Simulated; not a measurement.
# AgLa, r2SCAN: a self-consistent calculation at fixed positions

Program: an electronic-structure code (development build), plane waves with its own PAW datasets. The cell is a known structure type with other elements put in, then strained and with its atoms displaced. It was generated, and needn't be a real material.

## Input

Lengths are in Å, energies in eV and positions fractional. Keys for the starting density, mixing and convergence are left out.

```yaml
crystal:
  lattice:
    - [3.773945, 0.006155, -0.007401]
    - [0.006155, 3.584137, 0.026458]
    - [-0.007401, 0.026458, 3.689075]
  atoms:
    - { symbol: Ag, position: [0.950482, 0.991507, 0.996016] }
    - { symbol: La, position: [0.51153, 0.520488, 0.50251] }
kpoints:
  mp_grid: { grid: [5, 5, 5], shift: [0.0, 0.0, 0.0] }
magnetization:
  spin_polarized: false
scf:
  occupations: { method: fermi_dirac }
  lower_state_search: "off"
hamiltonian:
  pseudopotentials: { kind: paw }
  xc: r2scan
basis:
  ecutwfc: 500
```

## Result

- Free energy: -13868.9234 eV per cell, -6934.4617 eV per atom (its zero depends on the PAW datasets)
- Energy extrapolated to zero smearing: -13868.8876 eV per cell
- Valence electrons: 30
- k-points at the start of the run: 63
- Spin: not polarised

Electrons near each atom are the smooth valence density's integral over a sphere (radii in Å: Ag 1.40, La 1.40). The spheres may overlap, only waves up to 11 Å⁻¹ are summed, and the values aren't ionic charges.

| Atom | Electrons |
|---|---|
| Ag 1 | 18.22 |
| La 2 | 8.26 |

Long-wave Fourier components of the smooth valence density, as its integral over the cell times exp(-iG·r), in electrons:

| h k l | d, Å | Re | Im |
|---|---|---|---|
| 1 0 0 | 3.774 | 8.36 | 4.88 |
| 0 0 1 | 3.689 | 9.04 | 0.45 |
| 0 1 0 | 3.584 | 9.07 | 1.43 |
| 1 0 -1 | 2.643 | 14.0 | 3.04 |
| 1 0 1 | 2.633 | 13.8 | 3.48 |
| 1 1 0 | 2.603 | 13.4 | 3.41 |
| 1 -1 0 | 2.594 | 13.8 | 3.02 |
| 0 1 1 | 2.589 | 14.1 | 0.45 |
| 0 1 -1 | 2.552 | 13.9 | -0.01 |
| 1 -1 -1 | 2.135 | 6.88 | 1.94 |
| 1 1 1 | 2.135 | 6.47 | 3.83 |
| 1 1 -1 | 2.119 | 6.59 | 3.31 |
| 1 -1 1 | 2.109 | 6.70 | 2.40 |
| 2 0 0 | 1.887 | 7.23 | 4.33 |

This state isn't known to be the ground state.
